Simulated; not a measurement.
# Li3LaBi2, r2SCAN with spin-orbit coupling: a self-consistent calculation at fixed positions

Program: an electronic-structure code (development build), plane waves with its own PAW datasets. The cell matches entry 2020120 of the Crystallography Open Database, at 1.018 times its volume per atom.

## Input

Lengths are in Å, energies in eV and positions fractional. Keys for the starting density, mixing and convergence are left out.

```yaml
crystal:
  lattice:
    - [4.728566, 0.0, 0.0]
    - [-2.364283, 4.095063, 0.0]
    - [0.0, 0.0, 7.587332]
  atoms:
    - { symbol: Li, position: [0.3333, 0.6667, 0.646] }
    - { symbol: Li, position: [0.6667, 0.3333, 0.354] }
    - { symbol: Li, position: [0.0, 0.0, 0.5] }
    - { symbol: La, position: [0.0, 0.0, 0.0] }
    - { symbol: Bi, position: [0.3333, 0.6667, 0.25575] }
    - { symbol: Bi, position: [0.6667, 0.3333, 0.74425] }
kpoints:
  mp_grid: { grid: [5, 5, 3], shift: [0.0, 0.0, 0.0] }
magnetization:
  noncollinear: true
  spin_orbit: true
scf:
  occupations: { method: fermi_dirac }
hamiltonian:
  pseudopotentials: { kind: paw_fr }
  xc: r2scan
basis:
  ecutwfc: 500
```

## Result

- Free energy: -31626.0342 eV per cell, -5271.0057 eV per atom (its zero depends on the PAW datasets)
- Energy extrapolated to zero smearing: -31626.0251 eV per cell
- Valence electrons: 50
- k-points at the start of the run: 24
- Spin: spinor wavefunctions, with every site's spin moment under 0.01 μB

Electrons near each atom are the smooth valence density's integral over a sphere (radii in Å: Li 1.40, La 1.40, Bi 1.40). The spheres may overlap, only waves up to 11 Å⁻¹ are summed, and the values aren't ionic charges.

| Atom | Electrons |
|---|---|
| Li 1 | 2.69 |
| Li 2 | 2.69 |
| Li 3 | 2.45 |
| La 4 | 8.13 |
| Bi 5 | 13.09 |
| Bi 6 | 13.09 |

Long-wave Fourier components of the smooth valence density, as its integral over the cell times exp(-iG·r), in electrons:

| h k l | d, Å | Re | Im |
|---|---|---|---|
| 0 0 1 | 7.587 | 2.18 | 0.00 |
| 0 1 0 | 4.095 | -4.56 | 0.00 |
| 1 0 0 | 4.095 | -4.56 | 0.00 |
| 1 -1 0 | 4.095 | -4.57 | 0.00 |
| 0 0 2 | 3.794 | -13.4 | 0.00 |
| 0 1 1 | 3.604 | 18.5 | 0.00 |
| 0 1 -1 | 3.604 | -8.95 | 0.00 |
| 1 0 1 | 3.604 | -8.95 | 0.00 |
| 1 0 -1 | 3.604 | 18.5 | 0.00 |
| 1 -1 1 | 3.604 | 18.5 | 0.00 |
| 1 -1 -1 | 3.604 | -8.94 | 0.00 |
| 0 1 2 | 2.783 | 15.0 | 0.00 |
| 0 1 -2 | 2.783 | 10.8 | 0.00 |
| 1 0 2 | 2.783 | 10.8 | 0.00 |

This state isn't known to be the ground state.
